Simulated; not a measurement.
# Sn2Ta6, PBE: a self-consistent calculation at fixed positions

Program: an electronic-structure code (development build), plane waves with its own PAW datasets. The cell is disordered. It was generated, and needn't be a real material.

## Input

Lengths are in Å, energies in eV and positions fractional. Keys for the starting density, mixing and convergence are left out.

```yaml
crystal:
  lattice:
    - [6.943151, 0.845068, 1.412792]
    - [0.58406, 3.770958, -1.290131]
    - [0.562286, 1.901177, 5.730192]
  atoms:
    - { symbol: Sn, position: [0.592576, 0.345754, 0.472189] }
    - { symbol: Sn, position: [0.899363, 0.235509, 0.746705] }
    - { symbol: Ta, position: [0.71474, 0.91563, 0.102146] }
    - { symbol: Ta, position: [0.42043, 0.524545, 0.151658] }
    - { symbol: Ta, position: [0.121145, 0.630845, 0.845576] }
    - { symbol: Ta, position: [0.126314, 0.130968, 0.301179] }
    - { symbol: Ta, position: [0.827151, 0.759764, 0.50351] }
    - { symbol: Ta, position: [0.408872, 0.029023, 0.830481] }
kpoints:
  mp_grid: { grid: [3, 5, 3], shift: [0.5, 0.0, 0.5] }
magnetization:
  spin_polarized: false
scf:
  occupations: { method: fermi_dirac }
  lower_state_search: "off"
hamiltonian:
  pseudopotentials: { kind: paw }
  xc: pbe
basis:
  ecutwfc: 420
```

## Result

- Free energy: -71634.3676 eV per cell, -8954.2959 eV per atom (its zero depends on the PAW datasets)
- Energy extrapolated to zero smearing: -71634.2514 eV per cell
- Valence electrons: 106
- k-points at the start of the run: 23
- Spin: not polarised

Electrons near each atom are the smooth valence density's integral over a sphere (radii in Å: Sn 1.40, Ta 1.40). The spheres may overlap, only waves up to 11 Å⁻¹ are summed, and the values aren't ionic charges.

| Atom | Electrons |
|---|---|
| Sn 1 | 12.81 |
| Sn 2 | 12.87 |
| Ta 3 | 11.36 |
| Ta 4 | 11.39 |
| Ta 5 | 11.16 |
| Ta 6 | 11.17 |
| Ta 7 | 11.54 |
| Ta 8 | 11.33 |

Long-wave Fourier components of the smooth valence density, as its integral over the cell times exp(-iG·r), in electrons:

| h k l | d, Å | Re | Im |
|---|---|---|---|
| 1 0 0 | 6.641 | -0.89 | 7.76 |
| 0 0 1 | 5.746 | 0.01 | 2.90 |
| 1 0 1 | 5.254 | -4.95 | -3.20 |
| 0 1 0 | 3.949 | 3.19 | -5.44 |
| 1 0 -1 | 3.788 | -3.30 | -21.9 |
| 1 1 0 | 3.733 | 2.54 | 6.44 |
| 2 0 1 | 3.380 | -14.5 | 10.2 |
| 0 1 -1 | 3.348 | 2.28 | 6.46 |
| 1 1 1 | 3.324 | -3.15 | -0.07 |
| 2 0 0 | 3.320 | 2.63 | 1.54 |
| 0 1 1 | 3.168 | 6.52 | 8.67 |
| 1 -1 0 | 3.134 | 4.68 | 1.76 |
| 1 -1 1 | 3.013 | -6.53 | -9.87 |
| 1 0 2 | 3.010 | 1.18 | 22.0 |

This state isn't known to be the ground state.
